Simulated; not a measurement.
# O3AgCu, r2SCAN: a self-consistent calculation at fixed positions

Program: an electronic-structure code (development build), plane waves with its own PAW datasets. The cell is a known structure type with other elements put in, at an estimated volume, with no exact symmetry. It was generated, and needn't be a real material.

## Input

Lengths are in Å, energies in eV and positions fractional. Keys for the starting density, mixing and convergence are left out.

```yaml
crystal:
  lattice:
    - [5.231991, 0.0, 0.0]
    - [2.50201, 5.114022, 0.0]
    - [-2.53586, 1.20845, 4.352345]
  atoms:
    - { symbol: O, position: [0.3546, 0.2248, 0.9717] }
    - { symbol: Ag, position: [0.2087, 0.9368, 0.852] }
    - { symbol: O, position: [0.0112, 0.7636, 0.5628] }
    - { symbol: O, position: [0.2734, 0.7679, 0.2073] }
    - { symbol: Cu, position: [0.2214, 0.429, 0.3612] }
kpoints:
  mp_grid: { grid: [5, 4, 4], shift: [0.0, 0.5, 0.5] }
magnetization:
  spin_polarized: false
scf:
  occupations: { method: fermi_dirac }
  lower_state_search: "off"
hamiltonian:
  pseudopotentials: { kind: paw }
  xc: r2scan
basis:
  ecutwfc: 500
```

## Result

- Free energy: -15927.3519 eV per cell, -3185.4704 eV per atom (its zero depends on the PAW datasets)
- Energy extrapolated to zero smearing: -15927.2544 eV per cell
- Valence electrons: 56
- k-points at the start of the run: 40
- Spin: not polarised

Electrons near each atom are the smooth valence density's integral over a sphere (radii in Å: O 0.95, Ag 1.40, Cu 1.40). The spheres may overlap, only waves up to 11 Å⁻¹ are summed, and the values aren't ionic charges.

| Atom | Electrons |
|---|---|
| O 1 | 5.35 |
| Ag 2 | 18.35 |
| O 3 | 5.41 |
| O 4 | 5.43 |
| Cu 5 | 17.71 |

Long-wave Fourier components of the smooth valence density, as its integral over the cell times exp(-iG·r), in electrons:

| h k l | d, Å | Re | Im |
|---|---|---|---|
| 0 1 0 | 4.928 | 1.37 | 4.41 |
| 0 0 1 | 4.352 | 0.36 | -2.51 |
| 1 0 -1 | 4.311 | -3.04 | -6.70 |
| 1 1 0 | 4.310 | 0.96 | 7.70 |
| 1 0 0 | 3.949 | 7.77 | -39.0 |
| 1 1 -1 | 3.822 | -7.94 | -26.4 |
| 0 1 1 | 3.806 | 11.8 | 20.6 |
| 0 1 -1 | 2.900 | 20.7 | -18.9 |
| 1 -1 -1 | 2.868 | -24.0 | -15.4 |
| 1 2 0 | 2.818 | 21.6 | -3.74 |
| 1 1 1 | 2.628 | 19.1 | -6.97 |
| 2 1 -1 | 2.615 | -17.3 | -4.32 |
| 1 0 -2 | 2.590 | -22.6 | 3.87 |
| 1 -1 0 | 2.525 | 0.94 | -4.18 |

This state isn't known to be the ground state.
